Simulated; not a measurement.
# Os2LuB2, r2SCAN: a self-consistent calculation at fixed positions

Program: an electronic-structure code (development build), plane waves with its own PAW datasets. The cell is a known structure type with other elements put in, at an estimated volume. It was generated, and needn't be a real material.

## Input

Lengths are in Å, energies in eV and positions fractional. Keys for the starting density, mixing and convergence are left out.

```yaml
crystal:
  lattice:
    - [0.0, 3.851616, 0.0]
    - [3.851616, 0.0, 0.0]
    - [1.925808, 1.925808, -4.475212]
  atoms:
    - { symbol: Os, position: [0.75, 0.25, 0.5] }
    - { symbol: Os, position: [0.25, 0.75, 0.5] }
    - { symbol: Lu, position: [0.0, 0.0, 0.0] }
    - { symbol: B, position: [0.375, 0.375, 0.25] }
    - { symbol: B, position: [0.625, 0.625, 0.75] }
kpoints:
  mp_grid: { grid: [5, 5, 4], shift: [0.5, 0.5, 0.0] }
magnetization:
  spin_polarized: false
scf:
  occupations: { method: fermi_dirac }
  lower_state_search: "off"
hamiltonian:
  pseudopotentials: { kind: paw }
  xc: r2scan
basis:
  ecutwfc: 500
```

## Result

- Free energy: -37853.9843 eV per cell, -7570.7969 eV per atom (its zero depends on the PAW datasets)
- Energy extrapolated to zero smearing: -37853.9332 eV per cell
- Valence electrons: 63
- k-points at the start of the run: 33
- Spin: not polarised

Electrons near each atom are the smooth valence density's integral over a sphere (radii in Å: Os 1.40, Lu 1.40, B 1.15). The spheres may overlap, only waves up to 11 Å⁻¹ are summed, and the values aren't ionic charges.

| Atom | Electrons |
|---|---|
| Os 1 | 15.29 |
| Os 2 | 15.29 |
| Lu 3 | 23.00 |
| B 4 | 2.99 |
| B 5 | 2.99 |

Long-wave Fourier components of the smooth valence density, as its integral over the cell times exp(-iG·r), in electrons:

| h k l | d, Å | Re | Im |
|---|---|---|---|
| 0 0 1 | 4.475 | -3.97 | 0.00 |
| 0 1 0 | 3.538 | 16.3 | 0.00 |
| 0 1 1 | 3.538 | 16.3 | 0.00 |
| 1 0 0 | 3.538 | 16.3 | 0.00 |
| 1 0 1 | 3.538 | 16.3 | 0.00 |
| 1 1 1 | 2.724 | 2.17 | 0.00 |
| 1 -1 0 | 2.724 | 2.17 | 0.00 |
| 0 1 2 | 2.359 | 15.8 | 0.00 |
| 0 1 -1 | 2.359 | 15.8 | 0.00 |
| 1 0 2 | 2.359 | 15.8 | 0.00 |
| 1 0 -1 | 2.359 | 15.8 | 0.00 |
| 1 1 0 | 2.326 | 27.6 | 0.00 |
| 1 1 2 | 2.326 | 27.6 | 0.00 |
| 1 -1 1 | 2.326 | 27.6 | 0.00 |

This state isn't known to be the ground state.
